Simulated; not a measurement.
# Sb3CuHf2, PBE: a self-consistent calculation at fixed positions

Program: an electronic-structure code (development build), plane waves with its own PAW datasets. The cell is a slab in vacuum. It was generated, and needn't be a real material.

## Input

Lengths are in Å, energies in eV and positions fractional. Keys for the starting density, mixing and convergence are left out.

```yaml
crystal:
  lattice:
    - [3.911986, 0.0, 0.0]
    - [0.117139, -8.721008, 0.0]
    - [0.0, 0.0, 15.159067]
  atoms:
    - { symbol: Sb, position: [0.466421, 0.967159, 0.203612] }
    - { symbol: Cu, position: [0.97052, 0.984309, 0.040624] }
    - { symbol: Hf, position: [0.074113, 0.685443, 0.185803] }
    - { symbol: Hf, position: [0.478951, 0.282671, 0.070582] }
    - { symbol: Sb, position: [0.951722, 0.399173, 0.193921] }
    - { symbol: Sb, position: [0.483633, 0.626351, 0.029926] }
kpoints:
  mp_grid: { grid: [5, 2, 1], shift: [0.0, 0.5, 0.0] }
magnetization:
  spin_polarized: false
scf:
  occupations: { method: fermi_dirac }
  lower_state_search: "off"
hamiltonian:
  pseudopotentials: { kind: paw }
  xc: pbe
basis:
  ecutwfc: 420
```

## Result

- Free energy: -57516.7324 eV per cell, -9586.1221 eV per atom (its zero depends on the PAW datasets)
- Energy extrapolated to zero smearing: -57516.6410 eV per cell
- Valence electrons: 116
- k-points at the start of the run: 5
- Spin: not polarised

Electrons near each atom are the smooth valence density's integral over a sphere (radii in Å: Sb 1.40, Cu 1.40, Hf 1.40). The spheres may overlap, only waves up to 11 Å⁻¹ are summed, and the values aren't ionic charges.

| Atom | Electrons |
|---|---|
| Sb 1 | 12.96 |
| Cu 2 | 18.00 |
| Hf 3 | 23.87 |
| Hf 4 | 23.65 |
| Sb 5 | 13.30 |
| Sb 6 | 13.02 |

Long-wave Fourier components of the smooth valence density, as its integral over the cell times exp(-iG·r), in electrons:

| h k l | d, Å | Re | Im |
|---|---|---|---|
| 0 0 1 | 15.159 | 74.8 | -69.5 |
| 0 1 0 | 8.721 | -3.75 | 4.87 |
| 0 0 2 | 7.580 | 5.26 | -66.2 |
| 0 1 1 | 7.559 | 7.45 | 2.35 |
| 0 1 -1 | 7.559 | -7.57 | -8.79 |
| 0 1 2 | 5.721 | 6.20 | -10.3 |
| 0 1 -2 | 5.721 | 9.02 | -19.6 |
| 0 0 3 | 5.053 | -12.9 | -18.4 |
| 0 1 3 | 4.372 | -7.96 | -14.0 |
| 0 1 -3 | 4.372 | 30.7 | -7.52 |
| 0 2 0 | 4.361 | -3.51 | 0.47 |
| 0 2 1 | 4.191 | -0.18 | 2.74 |
| 0 2 -1 | 4.191 | -5.91 | -5.59 |
| 1 0 0 | 3.912 | 3.08 | -8.75 |

This state isn't known to be the ground state.
